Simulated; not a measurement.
# Bi2CO5, BLYP: a self-consistent calculation at fixed positions

Program: an electronic-structure code (development build), plane waves with its own PAW datasets. The cell matches entry 9004677 of the Crystallography Open Database, at 1.034 times its volume per atom.

## Input

Lengths are in Å, energies in eV and positions fractional. Keys for the starting density, mixing and convergence are left out.

```yaml
crystal:
  lattice:
    - [0.0, 3.905034, 0.0]
    - [3.908067, 0.0, 0.0]
    - [1.954034, 1.952517, -6.913689]
  atoms:
    - { symbol: Bi, position: [0.0, 0.0, 0.0] }
    - { symbol: Bi, position: [0.68433, 0.68433, 0.63134] }
    - { symbol: C, position: [0.338, 0.338, 0.324] }
    - { symbol: O, position: [0.604, 0.104, 0.792] }
    - { symbol: O, position: [0.102, 0.602, 0.796] }
    - { symbol: O, position: [0.591, 0.305, 0.39] }
    - { symbol: O, position: [0.019, 0.305, 0.39] }
    - { symbol: O, position: [0.443, 0.443, 0.114] }
kpoints:
  mp_grid: { grid: [5, 5, 3], shift: [0.5, 0.0, 0.0] }
magnetization:
  spin_polarized: false
scf:
  occupations: { method: cold, width: 0.106 }
  lower_state_search: "off"
hamiltonian:
  pseudopotentials: { kind: paw }
  xc: blyp
basis:
  ecutwfc: 420
```

## Result

- Free energy: -27942.4323 eV per cell, -3492.8040 eV per atom (its zero depends on the PAW datasets)
- Energy extrapolated to zero smearing: -27942.4330 eV per cell
- Valence electrons: 64
- k-points at the start of the run: 38
- Spin: not polarised

Electrons near each atom are the smooth valence density's integral over a sphere (radii in Å: Bi 1.40, C 1.06, O 0.95). The spheres may overlap, only waves up to 11 Å⁻¹ are summed, and the values aren't ionic charges.

| Atom | Electrons |
|---|---|
| Bi 1 | 12.48 |
| Bi 2 | 12.71 |
| C 3 | 6.20 |
| O 4 | 5.67 |
| O 5 | 5.67 |
| O 6 | 6.16 |
| O 7 | 6.16 |
| O 8 | 5.74 |

Long-wave Fourier components of the smooth valence density, as its integral over the cell times exp(-iG·r), in electrons:

| h k l | d, Å | Re | Im |
|---|---|---|---|
| 0 0 1 | 6.914 | 1.22 | 6.35 |
| 0 1 0 | 3.761 | -3.84 | -4.76 |
| 0 1 1 | 3.761 | -3.84 | 4.76 |
| 1 0 0 | 3.758 | 0.45 | 7.04 |
| 1 0 1 | 3.758 | 0.45 | -7.04 |
| 0 0 2 | 3.457 | 1.15 | 2.70 |
| 0 1 2 | 2.981 | 22.6 | 2.07 |
| 0 1 -1 | 2.981 | 22.6 | -2.07 |
| 1 0 2 | 2.979 | 13.4 | 7.72 |
| 1 0 -1 | 2.979 | 13.4 | -7.72 |
| 1 1 1 | 2.762 | 10.0 | 0.00 |
| 1 -1 0 | 2.762 | 10.0 | 0.00 |
| 1 1 0 | 2.565 | 3.42 | 5.98 |
| 1 1 2 | 2.565 | 3.42 | -5.98 |

This state isn't known to be the ground state.
